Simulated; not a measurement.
# Rh2YbIn2, HSE06: a self-consistent calculation at fixed positions

Program: an electronic-structure code (development build), plane waves with its own PAW datasets. The cell is a known structure type with other elements put in, at an estimated volume. It was generated, and needn't be a real material.

## Input

Lengths are in Å, energies in eV and positions fractional. Keys for the starting density, mixing and convergence are left out.

```yaml
crystal:
  lattice:
    - [0.0, 4.405175, 0.0]
    - [4.405175, 0.0, 0.0]
    - [2.202588, 2.202588, -5.04277]
  atoms:
    - { symbol: Rh, position: [0.75, 0.25, 0.5] }
    - { symbol: Rh, position: [0.25, 0.75, 0.5] }
    - { symbol: Yb, position: [0.0, 0.0, 0.0] }
    - { symbol: In, position: [0.375, 0.375, 0.25] }
    - { symbol: In, position: [0.625, 0.625, 0.75] }
kpoints:
  mp_grid: { grid: [3, 3, 2], shift: [0, 0, 0] }
magnetization:
  spin_polarized: false
scf:
  occupations: { method: fermi_dirac }
hamiltonian:
  pseudopotentials: { kind: paw }
  xc: hse06
basis:
  ecutwfc: 420
```

## Result

The hybrid ran on the mesh above. Its free energy and density were then corrected to a 5×5×4 mesh, by adding the change that a PBE run showed between the two meshes.

- Free energy: -37808.6653 eV per cell, -7561.7331 eV per atom (its zero depends on the PAW datasets)
- Valence electrons: 84
- k-points at the start of the run: 8
- Spin: not polarised

Electrons near each atom are the smooth valence density's integral over a sphere (radii in Å: Rh 1.40, Yb 1.40, In 1.40). The spheres may overlap, only waves up to 11 Å⁻¹ are summed, and the values aren't ionic charges.

| Atom | Electrons |
|---|---|
| Rh 1 | 16.45 |
| Rh 2 | 16.45 |
| Yb 3 | 22.04 |
| In 4 | 11.97 |
| In 5 | 11.97 |

Long-wave Fourier components of the smooth valence density, as its integral over the cell times exp(-iG·r), in electrons:

| h k l | d, Å | Re | Im |
|---|---|---|---|
| 0 0 1 | 5.043 | -8.33 | 0.00 |
| 0 1 0 | 4.037 | 5.77 | 0.00 |
| 0 1 1 | 4.037 | 5.78 | 0.00 |
| 1 0 0 | 4.037 | 5.77 | 0.00 |
| 1 0 1 | 4.037 | 5.78 | 0.00 |
| 1 1 1 | 3.115 | 10.3 | 0.00 |
| 1 -1 0 | 3.115 | 10.3 | 0.00 |
| 0 1 2 | 2.672 | 24.9 | 0.00 |
| 0 1 -1 | 2.672 | 24.9 | 0.00 |
| 1 0 2 | 2.672 | 24.9 | 0.00 |
| 1 0 -1 | 2.672 | 24.9 | 0.00 |
| 1 1 0 | 2.650 | 34.5 | 0.00 |
| 1 1 2 | 2.650 | 34.5 | 0.00 |
| 1 -1 1 | 2.650 | 34.5 | 0.00 |

This state isn't known to be the ground state.
